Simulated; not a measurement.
# V4Ge10, r2SCAN: a self-consistent calculation at fixed positions

Program: an electronic-structure code (development build), plane waves with its own PAW datasets. The cell is a known structure type with other elements put in, at an estimated volume. It was generated, and needn't be a real material.

## Input

Lengths are in Å, energies in eV and positions fractional. Keys for the starting density, mixing and convergence are left out.

```yaml
crystal:
  lattice:
    - [9.020389, 0.0, 0.0]
    - [0.0, 9.020389, 0.0]
    - [0.0, 0.0, 2.708732]
  atoms:
    - { symbol: V, position: [0.3197, 0.8197, 0.5] }
    - { symbol: V, position: [0.1803, 0.3197, 0.5] }
    - { symbol: V, position: [0.6803, 0.1803, 0.5] }
    - { symbol: V, position: [0.8197, 0.6803, 0.5] }
    - { symbol: Ge, position: [0.29368, 0.5603, 0.0] }
    - { symbol: Ge, position: [0.4397, 0.29368, 0.0] }
    - { symbol: Ge, position: [0.70632, 0.4397, 0.0] }
    - { symbol: Ge, position: [0.5603, 0.70632, 0.0] }
    - { symbol: Ge, position: [0.79368, 0.9397, 0.0] }
    - { symbol: Ge, position: [0.9397, 0.20632, 0.0] }
    - { symbol: Ge, position: [0.20632, 0.0603, 0.0] }
    - { symbol: Ge, position: [0.0603, 0.79368, 0.0] }
    - { symbol: Ge, position: [0.5, 0.0, 0.0] }
    - { symbol: Ge, position: [0.0, 0.5, 0.0] }
kpoints:
  mp_grid: { grid: [2, 2, 7], shift: [0.0, 0.0, 0.5] }
magnetization:
  spin_polarized: false
scf:
  occupations: { method: fermi_dirac }
  lower_state_search: "off"
hamiltonian:
  pseudopotentials: { kind: paw }
  xc: r2scan
basis:
  ecutwfc: 500
```

## Result

- Free energy: -54695.2019 eV per cell, -3906.8001 eV per atom (its zero depends on the PAW datasets)
- Energy extrapolated to zero smearing: -54695.0500 eV per cell
- Valence electrons: 192
- k-points at the start of the run: 12
- Spin: not polarised

Electrons near each atom are the smooth valence density's integral over a sphere (radii in Å: V 1.40, Ge 1.40). The spheres may overlap, only waves up to 11 Å⁻¹ are summed, and the values aren't ionic charges.

| Atom | Electrons |
|---|---|
| V 1 | 12.30 |
| V 2 | 12.30 |
| V 3 | 12.30 |
| V 4 | 12.30 |
| Ge 5 | 13.08 |
| Ge 6 | 13.08 |
| Ge 7 | 13.08 |
| Ge 8 | 13.08 |
| Ge 9 | 13.08 |
| Ge 10 | 13.08 |
| Ge 11 | 13.08 |
| Ge 12 | 13.08 |
| Ge 13 | 13.22 |
| Ge 14 | 13.22 |

Long-wave Fourier components of the smooth valence density, as its integral over the cell times exp(-iG·r), in electrons:

| h k l | d, Å | Re | Im |
|---|---|---|---|
| 1 1 0 | 6.378 | -8.16 | 0.00 |
| 1 -1 0 | 6.378 | -8.16 | 0.00 |
| 0 2 0 | 4.510 | -9.48 | 0.00 |
| 2 0 0 | 4.510 | -9.48 | 0.00 |
| 1 2 0 | 4.034 | 6.87 | 0.00 |
| 1 -2 0 | 4.034 | -6.87 | 0.00 |
| 2 1 0 | 4.034 | -6.87 | 0.00 |
| 2 -1 0 | 4.034 | 6.87 | 0.00 |
| 2 2 0 | 3.189 | -15.2 | 0.00 |
| 2 -2 0 | 3.189 | -15.2 | 0.00 |
| 1 3 0 | 2.853 | -26.9 | 0.00 |
| 1 -3 0 | 2.853 | -26.9 | 0.00 |
| 3 1 0 | 2.853 | -26.9 | 0.00 |
| 3 -1 0 | 2.853 | -26.9 | 0.00 |

This state isn't known to be the ground state.
